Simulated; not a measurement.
# FO, PBE: a self-consistent calculation at fixed positions

Program: an electronic-structure code (development build), plane waves with its own PAW datasets. The system is an isolated atom, molecule or cluster in a periodic box.

## Input

Lengths are in Å, energies in eV and positions fractional. Keys for the starting density, mixing and convergence are left out.

```yaml
crystal:
  lattice:
    - [10.206066, 0.0, 0.0]
    - [0.0, 9.174842, 0.0]
    - [0.0, 0.0, 7.105078]
  atoms:
    - { symbol: F, position: [0.345035, 0.772399, 0.848403] }
    - { symbol: O, position: [0.492915, 0.705648, 0.817793] }
kpoints:
  mp_grid: { grid: [1, 1, 1], shift: [0.0, 0.0, 0.0] }
magnetization:
  spin_polarized: false
scf:
  occupations: { method: fermi_dirac }
  lower_state_search: "off"
hamiltonian:
  pseudopotentials: { kind: paw }
  xc: pbe
basis:
  ecutwfc: 420
```

## Result

- Free energy: -1368.2301 eV per cell, -684.1150 eV per atom (its zero depends on the PAW datasets)
- Energy extrapolated to zero smearing: -1368.1176 eV per cell
- Valence electrons: 13
- k-points at the start of the run: 1
- Spin: not polarised

Electrons near each atom are the smooth valence density's integral over a sphere (radii in Å: F 0.96, O 0.95). The spheres may overlap, only waves up to 11 Å⁻¹ are summed, and the values aren't ionic charges.

| Atom | Electrons |
|---|---|
| F 1 | 6.40 |
| O 2 | 5.09 |

Long-wave Fourier components of the smooth valence density, as its integral over the cell times exp(-iG·r), in electrons:

| h k l | d, Å | Re | Im |
|---|---|---|---|
| 1 0 0 | 10.206 | -9.64 | -5.93 |
| 0 1 0 | 9.175 | -0.62 | 12.2 |
| 0 0 1 | 7.105 | 6.15 | 10.5 |
| 1 1 0 | 6.823 | 6.65 | -9.69 |
| 1 -1 0 | 6.823 | -4.68 | 8.34 |
| 1 0 1 | 5.831 | 0.25 | -11.1 |
| 1 0 -1 | 5.831 | -8.94 | 4.67 |
| 0 1 1 | 5.618 | -9.95 | 5.22 |
| 0 1 -1 | 5.618 | 9.77 | 6.41 |
| 2 0 0 | 5.103 | 2.91 | 6.39 |
| 1 1 1 | 4.921 | 11.3 | 0.81 |
| 1 1 -1 | 4.921 | -4.53 | -9.75 |
| 1 -1 1 | 4.921 | -9.62 | 0.18 |
| 1 -1 -1 | 4.921 | 4.09 | 7.21 |

This state isn't known to be the ground state.
